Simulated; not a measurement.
# Os2As4, r2SCAN: a self-consistent calculation at fixed positions

Program: an electronic-structure code (development build), plane waves with its own PAW datasets. The cell is a crystal's, with a point defect. It was generated, and needn't be a real material.

## Input

Lengths are in Å, energies in eV and positions fractional. Keys for the starting density, mixing and convergence are left out.

```yaml
crystal:
  lattice:
    - [5.464019, 0.017713, 0.020134]
    - [0.020262, 6.24722, 0.009254]
    - [0.011209, 0.004504, 3.061343]
  atoms:
    - { symbol: Os, position: [0.993825, 0.006228, 0.945464] }
    - { symbol: As, position: [0.505167, 0.482294, 0.535982] }
    - { symbol: As, position: [0.19918, 0.388122, 0.981786] }
    - { symbol: As, position: [0.835511, 0.647375, 0.058088] }
    - { symbol: As, position: [0.665233, 0.134597, 0.452993] }
    - { symbol: Os, position: [0.330076, 0.885015, 0.422523] }
kpoints:
  mp_grid: { grid: [4, 3, 6], shift: [0.0, 0.0, 0.5] }
magnetization:
  spin_polarized: false
scf:
  occupations: { method: cold, width: 0.0711 }
  lower_state_search: "off"
hamiltonian:
  pseudopotentials: { kind: paw }
  xc: r2scan
basis:
  ecutwfc: 500
```

## Result

- Free energy: -42249.0039 eV per cell, -7041.5007 eV per atom (its zero depends on the PAW datasets)
- Energy extrapolated to zero smearing: -42249.0027 eV per cell
- Valence electrons: 92
- k-points at the start of the run: 36
- Spin: not polarised

Electrons near each atom are the smooth valence density's integral over a sphere (radii in Å: Os 1.40, As 1.40). The spheres may overlap, only waves up to 11 Å⁻¹ are summed, and the values aren't ionic charges.

| Atom | Electrons |
|---|---|
| Os 1 | 15.12 |
| As 2 | 14.61 |
| As 3 | 14.36 |
| As 4 | 14.18 |
| As 5 | 14.49 |
| Os 6 | 14.87 |

Long-wave Fourier components of the smooth valence density, as the integral over the cell of the density times exp(-iG·r), in electrons:

| h k l | d, Å | Re | Im |
|---|---|---|---|
| 0 1 0 | 6.247 | 1.58 | -0.85 |
| 1 0 0 | 5.464 | -1.97 | -0.74 |
| 1 1 0 | 4.126 | 7.76 | 5.69 |
| 1 -1 0 | 4.100 | 9.65 | -2.45 |
| 0 2 0 | 3.124 | 18.4 | 0.95 |
| 0 0 1 | 3.061 | 0.61 | -4.29 |
| 0 1 1 | 2.752 | -2.83 | 0.83 |
| 0 1 -1 | 2.746 | -11.2 | 6.53 |
| 2 0 0 | 2.732 | -3.46 | 1.48 |
| 1 2 0 | 2.719 | 29.6 | -8.50 |
| 1 -2 0 | 2.704 | -33.3 | -1.46 |
| 1 0 1 | 2.679 | 34.5 | -0.34 |
| 1 0 -1 | 2.662 | 28.9 | -5.18 |
| 2 1 0 | 2.509 | -18.8 | 0.58 |

This state isn't known to be the ground state.
